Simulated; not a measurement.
# Na4Si4Pt4, a composed functional: a self-consistent calculation at fixed positions

Program: an electronic-structure code (development build), plane waves with its own PAW datasets. The cell is a known structure type with other elements put in, then strained and with its atoms displaced. It was generated, and needn't be a real material.

## Input

Lengths are in Å, energies in eV and positions fractional. Keys for the starting density, mixing and convergence are left out.

```yaml
crystal:
  lattice:
    - [6.796863, 0.023485, -0.045165]
    - [0.014479, 4.231636, 0.028675]
    - [-0.047749, 0.049173, 7.317505]
  atoms:
    - { symbol: Na, position: [0.002676, 0.271988, 0.698195] }
    - { symbol: Na, position: [0.47576, 0.659917, 0.18854] }
    - { symbol: Na, position: [0.532531, 0.220932, 0.827457] }
    - { symbol: Na, position: [0.980824, 0.75534, 0.308199] }
    - { symbol: Si, position: [0.113122, 0.250018, 0.059016] }
    - { symbol: Si, position: [0.341443, 0.820792, 0.573577] }
    - { symbol: Si, position: [0.706895, 0.287736, 0.413554] }
    - { symbol: Si, position: [0.807164, 0.731921, 0.93086] }
    - { symbol: Pt, position: [0.276025, 0.209378, 0.404977] }
    - { symbol: Pt, position: [0.193408, 0.761467, 0.891739] }
    - { symbol: Pt, position: [0.815536, 0.26747, 0.102432] }
    - { symbol: Pt, position: [0.688709, 0.766628, 0.593666] }
kpoints:
  mp_grid: { grid: [3, 4, 3], shift: [0.0, 0.0, 0.0] }
magnetization:
  spin_polarized: false
scf:
  occupations: { method: fermi_dirac }
  lower_state_search: "off"
hamiltonian:
  pseudopotentials: { kind: paw }
  xc: { exchange: r2scan, correlation: pbe }
basis:
  ecutwfc: 500
```

## Result

- Free energy: -58652.8243 eV per cell, -4887.7354 eV per atom (its zero depends on the PAW datasets)
- Energy extrapolated to zero smearing: -58652.7522 eV per cell
- Valence electrons: 124
- k-points at the start of the run: 19
- Spin: not polarised

Electrons near each atom are the smooth valence density's integral over a sphere (radii in Å: Na 1.40, Si 1.40, Pt 1.40). The spheres may overlap, only waves up to 11 Å⁻¹ are summed, and the values aren't ionic charges.

| Atom | Electrons |
|---|---|
| Na 1 | 8.51 |
| Na 2 | 8.45 |
| Na 3 | 8.47 |
| Na 4 | 8.54 |
| Si 5 | 4.06 |
| Si 6 | 3.94 |
| Si 7 | 3.42 |
| Si 8 | 3.49 |
| Pt 9 | 17.18 |
| Pt 10 | 17.09 |
| Pt 11 | 17.54 |
| Pt 12 | 17.16 |

Long-wave Fourier components of the smooth valence density, as its integral over the cell times exp(-iG·r), in electrons:

| h k l | d, Å | Re | Im |
|---|---|---|---|
| 0 0 1 | 7.316 | 0.31 | 0.10 |
| 1 0 0 | 6.796 | 4.55 | 1.22 |
| 1 0 -1 | 5.013 | 7.89 | 3.25 |
| 1 0 1 | 4.947 | 8.13 | -0.93 |
| 0 1 0 | 4.231 | 1.24 | -0.72 |
| 0 1 1 | 3.685 | -12.5 | 2.46 |
| 0 0 2 | 3.658 | -0.43 | 1.99 |
| 0 1 -1 | 3.642 | 1.62 | -6.14 |
| 1 1 0 | 3.603 | 1.27 | -7.92 |
| 1 -1 0 | 3.581 | -0.92 | -0.88 |
| 2 0 0 | 3.398 | -13.4 | -2.71 |
| 1 -1 -1 | 3.240 | -29.1 | 5.58 |
| 1 0 -2 | 3.239 | -37.3 | -1.17 |
| 1 1 1 | 3.238 | 32.0 | -0.95 |

This state isn't known to be the ground state.
